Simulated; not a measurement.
# F12Cr2Hg2, r2SCAN: a self-consistent calculation at fixed positions

Program: an electronic-structure code (development build), plane waves with its own PAW datasets. The cell is a slab in vacuum. It was generated, and needn't be a real material.

## Input

Lengths are in Å, energies in eV and positions fractional. Keys for the starting density, mixing and convergence are left out.

```yaml
crystal:
  lattice:
    - [5.443955, 0.0, 0.0]
    - [-2.313643, -4.4568, 0.0]
    - [0.0, 0.0, 24.74660175]
  atoms:
    - { symbol: F, position: [0.646637, 0.83261, 0.42459282] }
    - { symbol: F, position: [0.377762, 0.184526, 0.59205554] }
    - { symbol: F, position: [0.722964, 0.319728, 0.36915428] }
    - { symbol: F, position: [0.469746, 0.69887, 0.5379825] }
    - { symbol: F, position: [0.533034, 0.273225, 0.486266] }
    - { symbol: F, position: [0.280899, 0.626855, 0.6565185] }
    - { symbol: F, position: [0.201708, 0.408673, 0.34348151] }
    - { symbol: F, position: [0.935283, 0.784405, 0.51229992] }
    - { symbol: F, position: [0.110427, 0.899841, 0.39484736] }
    - { symbol: F, position: [0.848482, 0.268241, 0.5634887] }
    - { symbol: F, position: [0.031964, 0.318581, 0.44601795] }
    - { symbol: F, position: [0.771952, 0.688419, 0.61606257] }
    - { symbol: Cr, position: [0.923839, 0.125648, 0.38129043] }
    - { symbol: Cr, position: [0.651856, 0.469115, 0.55124407] }
    - { symbol: Hg, position: [0.284763, 0.790057, 0.46893455] }
    - { symbol: Hg, position: [0.026749, 0.163854, 0.63627339] }
kpoints:
  mp_grid: { grid: [4, 4, 1], shift: [0.5, 0.0, 0.0] }
magnetization:
  spin_polarized: false
scf:
  occupations: { method: fermi_dirac, width: 0.1064 }
  lower_state_search: "off"
hamiltonian:
  pseudopotentials: { kind: paw }
  xc: r2scan
efield:
  axis: 3
  dipole_correction: true
  amplitude: 0.244
basis:
  ecutwfc: 500
```

## Result

- Free energy: -44134.2198 eV per cell, -2758.3887 eV per atom (its zero depends on the PAW datasets)
- Energy extrapolated to zero smearing: -44133.8732 eV per cell
- Valence electrons: 152
- k-points at the start of the run: 8
- Spin: not polarised

Electrons near each atom are the smooth valence density's integral over a sphere (radii in Å: F 0.96, Cr 1.40, Hg 1.40). The spheres may overlap, only waves up to 11 Å⁻¹ are summed, and the values aren't ionic charges.

| Atom | Electrons |
|---|---|
| F 1 | 6.73 |
| F 2 | 6.75 |
| F 3 | 6.68 |
| F 4 | 6.74 |
| F 5 | 6.73 |
| F 6 | 6.61 |
| F 7 | 6.68 |
| F 8 | 6.73 |
| F 9 | 6.71 |
| F 10 | 6.74 |
| F 11 | 6.73 |
| F 12 | 6.71 |
| Cr 13 | 14.66 |
| Cr 14 | 14.88 |
| Hg 15 | 18.51 |
| Hg 16 | 18.38 |

Long-wave Fourier components of the smooth valence density, as its integral over the cell times exp(-iG·r), in electrons:

| h k l | d, Å | Re | Im |
|---|---|---|---|
| 0 0 1 | 24.747 | -125 | 3.92 |
| 0 0 2 | 12.373 | 60.4 | -4.03 |
| 0 0 3 | 8.249 | 1.86 | 0.13 |
| 0 0 4 | 6.187 | -30.3 | 4.25 |
| 0 0 5 | 4.949 | 20.8 | -5.17 |
| 1 0 0 | 4.832 | 16.1 | -0.87 |
| 1 0 1 | 4.742 | -7.64 | -3.64 |
| 1 0 -1 | 4.742 | -7.97 | 1.08 |
| 1 0 2 | 4.501 | -7.75 | 10.2 |
| 1 0 -2 | 4.501 | -14.3 | -1.44 |
| 0 1 0 | 4.457 | -0.28 | -9.56 |
| 1 -1 0 | 4.455 | 3.93 | 14.1 |
| 0 1 1 | 4.386 | -0.13 | -2.06 |
| 0 1 -1 | 4.386 | 0.67 | 8.06 |

This state isn't known to be the ground state.
